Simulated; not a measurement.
# Mn14, r2SCAN: a self-consistent calculation at fixed positions

Program: an electronic-structure code (development build), plane waves with its own PAW datasets. The cell is a slab in vacuum. It was generated, and needn't be a real material.

## Input

Lengths are in Å, energies in eV and positions fractional. Keys for the starting density, mixing and convergence are left out.

```yaml
crystal:
  lattice:
    - [2.782893, 0.0, 0.0]
    - [-0.842193, 2.535984, 0.0]
    - [0.0, 0.0, 41.439209]
  atoms:
    - { symbol: Mn, position: [0.733573, 0.794961, 0.026532] }
    - { symbol: Mn, position: [0.242814, 0.245955, 0.073979] }
    - { symbol: Mn, position: [0.81233, 0.720067, 0.130542] }
    - { symbol: Mn, position: [0.379853, 0.377135, 0.172881] }
    - { symbol: Mn, position: [0.837953, 0.829597, 0.227389] }
    - { symbol: Mn, position: [0.377722, 0.446837, 0.281332] }
    - { symbol: Mn, position: [0.87032, 0.818968, 0.337804] }
    - { symbol: Mn, position: [0.437644, 0.352151, 0.375506] }
    - { symbol: Mn, position: [0.996621, 0.896256, 0.434245] }
    - { symbol: Mn, position: [0.460755, 0.475108, 0.485382] }
    - { symbol: Mn, position: [0.06668, 0.115946, 0.533454] }
    - { symbol: Mn, position: [0.476541, 0.443598, 0.58541] }
    - { symbol: Mn, position: [0.02609, 0.055729, 0.634486] }
    - { symbol: Mn, position: [0.560895, 0.582249, 0.688865] }
kpoints:
  mp_grid: { grid: [7, 7, 1], shift: [0.0, 0.0, 0.0] }
magnetization:
  spin_polarized: false
scf:
  occupations: { method: cold, width: 0.0316 }
  lower_state_search: "off"
hamiltonian:
  pseudopotentials: { kind: paw }
  xc: r2scan
basis:
  ecutwfc: 500
```

## Result

- Free energy: -54631.9152 eV per cell, -3902.2797 eV per atom (its zero depends on the PAW datasets)
- Energy extrapolated to zero smearing: -54631.9148 eV per cell
- Valence electrons: 210
- k-points at the start of the run: 25
- Spin: not polarised

Electrons near each atom are the smooth valence density's integral over a sphere (radii in Å: Mn 1.40). The spheres may overlap, only waves up to 11 Å⁻¹ are summed, and the values aren't ionic charges.

| Atom | Electrons |
|---|---|
| Mn 1 | 14.22 |
| Mn 2 | 14.31 |
| Mn 3 | 14.56 |
| Mn 4 | 14.59 |
| Mn 5 | 14.20 |
| Mn 6 | 14.18 |
| Mn 7 | 14.76 |
| Mn 8 | 14.74 |
| Mn 9 | 14.20 |
| Mn 10 | 14.42 |
| Mn 11 | 14.43 |
| Mn 12 | 14.38 |
| Mn 13 | 14.30 |
| Mn 14 | 14.06 |

Long-wave Fourier components of the smooth valence density, as its integral over the cell times exp(-iG·r), in electrons:

| h k l | d, Å | Re | Im |
|---|---|---|---|
| 0 0 1 | 41.439 | -45.6 | -57.7 |
| 0 0 2 | 20.720 | 11.8 | -44.8 |
| 0 0 3 | 13.813 | 11.8 | -7.33 |
| 0 0 4 | 10.360 | -12.4 | -6.67 |
| 0 0 5 | 8.288 | -3.63 | -11.7 |
| 0 0 6 | 6.907 | 15.3 | -13.5 |
| 0 0 7 | 5.920 | -4.31 | -6.00 |
| 0 0 8 | 5.180 | -1.76 | -6.56 |
| 0 0 9 | 4.604 | -3.53 | -24.4 |
| 0 0 10 | 4.144 | -9.01 | 0.07 |
| 0 0 11 | 3.767 | -2.33 | 11.0 |
| 0 0 12 | 3.453 | -6.41 | -16.6 |
| 0 0 13 | 3.188 | 6.48 | 7.61 |
| 0 0 14 | 2.960 | 17.1 | -2.98 |

This state isn't known to be the ground state.
